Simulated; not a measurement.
# PdH3Eu, PBE with spin-orbit coupling: a self-consistent calculation at fixed positions

Program: an electronic-structure code (development build), plane waves with its own PAW datasets. The cell matches entry 4343724 of the Crystallography Open Database, at 1.020 times its volume per atom.

## Input

Lengths are in Å, energies in eV and positions fractional. Keys for the starting density, mixing and convergence are left out.

```yaml
crystal:
  lattice:
    - [3.82529685, 0.0, 0.0]
    - [0.0, 3.82529685, 0.0]
    - [0.0, 0.0, 3.82529685]
  atoms:
    - { symbol: Pd, position: [0.0, 0.0, 0.0], spin: 1, spin_axis: [1.0, 0.0, 0.0] }
    - { symbol: H, position: [0.5, 0.0, 0.0] }
    - { symbol: H, position: [0.0, 0.5, 0.0] }
    - { symbol: H, position: [0.0, 0.0, 0.5] }
    - { symbol: Eu, position: [0.5, 0.5, 0.5], spin: 7, spin_axis: [-0.50002, 0.86602, 0.0] }
kpoints:
  mp_grid: { grid: [5, 5, 5], shift: [0.5, 0.5, 0.5] }
magnetization:
  noncollinear: true
  spin_orbit: true
scf:
  occupations: { method: fermi_dirac, width: 0.1444 }
hamiltonian:
  pseudopotentials: { kind: paw_fr }
  xc: pbe
basis:
  ecutwfc: 420
```

## Result

- Free energy: -15801.0775 eV per cell, -3160.2155 eV per atom (its zero depends on the PAW datasets)
- Energy extrapolated to zero smearing: -15801.0146 eV per cell
- Valence electrons: 38
- k-points at the start of the run: 39
- Spin: spinor wavefunctions
- Total spin moment of the cell: about (-3.4, 5.9, 0.0) μB

Electrons near each atom are the smooth valence density's integral over a sphere (radii in Å: Pd 1.40, H 0.66, Eu 1.40). The spheres may overlap, only waves up to 11 Å⁻¹ are summed, and the values aren't ionic charges. The spin moments are the program's own, under a smooth weight round each atom that overlaps its neighbours', so an atom can show some of a neighbour's spin and they needn't add up to the total.

| Atom | Electrons | Spin moment (x, y, z), μB |
|---|---|---|
| Pd 1 | 17.48 | 0.01, -0.02, 0.00 |
| H 2 | 0.64 | -0.02, 0.03, 0.00 |
| H 3 | 0.63 | -0.02, 0.03, 0.00 |
| H 4 | 0.64 | -0.02, 0.03, 0.00 |
| Eu 5 | 14.76 | -3.16, 5.49, 0.00 |

Long-wave Fourier components of the smooth valence density, as its integral over the cell times exp(-iG·r), in electrons:

| h k l | d, Å | Re | Im |
|---|---|---|---|
| 0 0 1 | 3.825 | 2.83 | 0.00 |
| 0 1 0 | 3.825 | 2.83 | 0.00 |
| 1 0 0 | 3.825 | 2.83 | 0.00 |
| 0 1 1 | 2.705 | 18.8 | 0.00 |
| 0 1 -1 | 2.705 | 18.8 | 0.00 |
| 1 0 1 | 2.705 | 18.8 | 0.00 |
| 1 0 -1 | 2.705 | 18.8 | 0.00 |
| 1 1 0 | 2.705 | 18.8 | 0.00 |
| 1 -1 0 | 2.705 | 18.8 | 0.00 |
| 1 1 1 | 2.208 | -0.04 | 0.00 |
| 1 1 -1 | 2.208 | -0.04 | 0.00 |
| 1 -1 1 | 2.208 | -0.03 | 0.00 |
| 1 -1 -1 | 2.208 | -0.03 | 0.00 |
| 0 0 2 | 1.913 | 13.6 | 0.00 |

This state isn't known to be the ground state.
